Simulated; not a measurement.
# P2, a composed functional: a self-consistent calculation at fixed positions

Program: an electronic-structure code (development build), plane waves with its own PAW datasets. The system is an isolated atom, molecule or cluster in a periodic box.

## Input

Lengths are in Å, energies in eV and positions fractional. Keys for the starting density, mixing and convergence are left out.

```yaml
crystal:
  lattice:
    - [9.437259, 0.0, 0.0]
    - [0.0, 13.329111, 0.0]
    - [0.0, 0.0, 11.141847]
  atoms:
    - { symbol: P, position: [0.338655, 0.413941, 0.047707] }
    - { symbol: P, position: [0.352454, 0.616678, 0.074071] }
kpoints:
  mp_grid: { grid: [1, 1, 1], shift: [0.0, 0.0, 0.0] }
magnetization:
  spin_polarized: false
scf:
  occupations: { method: methfessel_paxton, width: 0.1118 }
  lower_state_search: "off"
hamiltonian:
  pseudopotentials: { kind: paw }
  xc: { exchange: r2scan, correlation: pbe }
basis:
  ecutwfc: 500
```

## Result

- Free energy: -1511.7080 eV per cell, -755.8540 eV per atom (its zero depends on the PAW datasets)
- Energy extrapolated to zero smearing: -1511.7080 eV per cell
- Valence electrons: 10
- k-points at the start of the run: 1
- Spin: not polarised

Electrons near each atom are the smooth valence density's integral over a sphere (radii in Å: P 1.39). The spheres may overlap, only waves up to 11 Å⁻¹ are summed, and the values aren't ionic charges.

| Atom | Electrons |
|---|---|
| P 1 | 3.72 |
| P 2 | 3.72 |

Long-wave Fourier components of the smooth valence density, as its integral over the cell times exp(-iG·r), in electrons:

| h k l | d, Å | Re | Im |
|---|---|---|---|
| 0 1 0 | 13.329 | -7.63 | 0.74 |
| 0 0 1 | 11.142 | 8.51 | -3.42 |
| 1 0 0 | 9.437 | -5.03 | -7.34 |
| 0 1 1 | 8.549 | -5.87 | 3.05 |
| 0 1 -1 | 8.549 | -7.13 | -2.10 |
| 1 1 0 | 7.702 | 4.24 | 5.07 |
| 1 -1 0 | 7.702 | 3.39 | 6.15 |
| 1 0 1 | 7.201 | -6.77 | -4.51 |
| 1 0 -1 | 7.201 | -1.77 | -8.00 |
| 0 2 0 | 6.665 | 2.50 | -0.49 |
| 1 1 1 | 6.336 | 5.00 | 2.68 |
| 1 1 -1 | 6.336 | 1.99 | 6.13 |
| 1 -1 1 | 6.336 | 5.26 | 4.29 |
| 1 -1 -1 | 6.336 | 0.74 | 6.05 |

This state isn't known to be the ground state.
